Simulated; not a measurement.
# Ca2Ti2O8, a composed functional: a self-consistent calculation at fixed positions

Program: an electronic-structure code (development build), plane waves with its own PAW datasets. The cell is a known structure type with other elements put in, at an estimated volume. It was generated, and needn't be a real material.

## Input

Lengths are in Å, energies in eV and positions fractional. Keys for the starting density, mixing and convergence are left out.

```yaml
crystal:
  lattice:
    - [0.0, 5.20166274, 0.0]
    - [5.20166274, 0.0, 0.0]
    - [2.60083137, 2.60083137, -5.6902529]
  atoms:
    - { symbol: Ca, position: [0.875, 0.625, 0.75] }
    - { symbol: Ca, position: [0.125, 0.375, 0.25] }
    - { symbol: Ti, position: [0.375, 0.125, 0.75] }
    - { symbol: Ti, position: [0.625, 0.875, 0.25] }
    - { symbol: O, position: [0.2158, 0.3579, 0.5822] }
    - { symbol: O, position: [0.8579, 0.202, 0.0822] }
    - { symbol: O, position: [0.702, 0.0599, 0.5822] }
    - { symbol: O, position: [0.5599, 0.7158, 0.0822] }
    - { symbol: O, position: [0.7842, 0.6421, 0.4178] }
    - { symbol: O, position: [0.1421, 0.798, 0.9178] }
    - { symbol: O, position: [0.298, 0.9401, 0.4178] }
    - { symbol: O, position: [0.4401, 0.2842, 0.9178] }
kpoints:
  mp_grid: { grid: [4, 4, 3], shift: [0.5, 0.5, 0.5] }
magnetization:
  spin_polarized: false
scf:
  occupations: { method: fermi_dirac }
  lower_state_search: "off"
hamiltonian:
  pseudopotentials: { kind: paw }
  xc: { exchange: b88, correlation: lyp }
basis:
  ecutwfc: 420
```

## Result

- Free energy: -13219.8596 eV per cell, -1101.6550 eV per atom (its zero depends on the PAW datasets)
- Energy extrapolated to zero smearing: -13219.6300 eV per cell
- Valence electrons: 92
- k-points at the start of the run: 24
- Spin: not polarised

Electrons near each atom are the smooth valence density's integral over a sphere (radii in Å: Ca 1.40, Ti 1.40, O 0.95). The spheres may overlap, only waves up to 11 Å⁻¹ are summed, and the values aren't ionic charges.

| Atom | Electrons |
|---|---|
| Ca 1 | 8.49 |
| Ca 2 | 8.49 |
| Ti 3 | 13.10 |
| Ti 4 | 13.10 |
| O 5 | 5.62 |
| O 6 | 5.62 |
| O 7 | 5.62 |
| O 8 | 5.62 |
| O 9 | 5.62 |
| O 10 | 5.62 |
| O 11 | 5.62 |
| O 12 | 5.62 |

Long-wave Fourier components of the smooth valence density, as its integral over the cell times exp(-iG·r), in electrons:

| h k l | d, Å | Re | Im |
|---|---|---|---|
| 0 1 0 | 4.731 | 6.77 | 0.00 |
| 0 1 1 | 4.731 | 6.77 | 0.00 |
| 1 0 0 | 4.731 | -6.77 | 0.00 |
| 1 0 1 | 4.731 | 6.77 | 0.00 |
| 1 1 0 | 3.089 | -26.8 | 0.00 |
| 1 1 2 | 3.089 | 26.8 | 0.00 |
| 1 -1 1 | 3.089 | 26.8 | 0.00 |
| 1 -1 -1 | 3.089 | -26.8 | 0.00 |
| 0 1 2 | 3.065 | -9.27 | 0.00 |
| 0 1 -1 | 3.065 | -9.27 | 0.00 |
| 1 0 2 | 3.065 | 9.27 | 0.00 |
| 1 0 -1 | 3.065 | -9.27 | 0.00 |
| 0 0 2 | 2.845 | -7.02 | 0.00 |
| 0 2 1 | 2.601 | 2.04 | 0.00 |

This state isn't known to be the ground state.
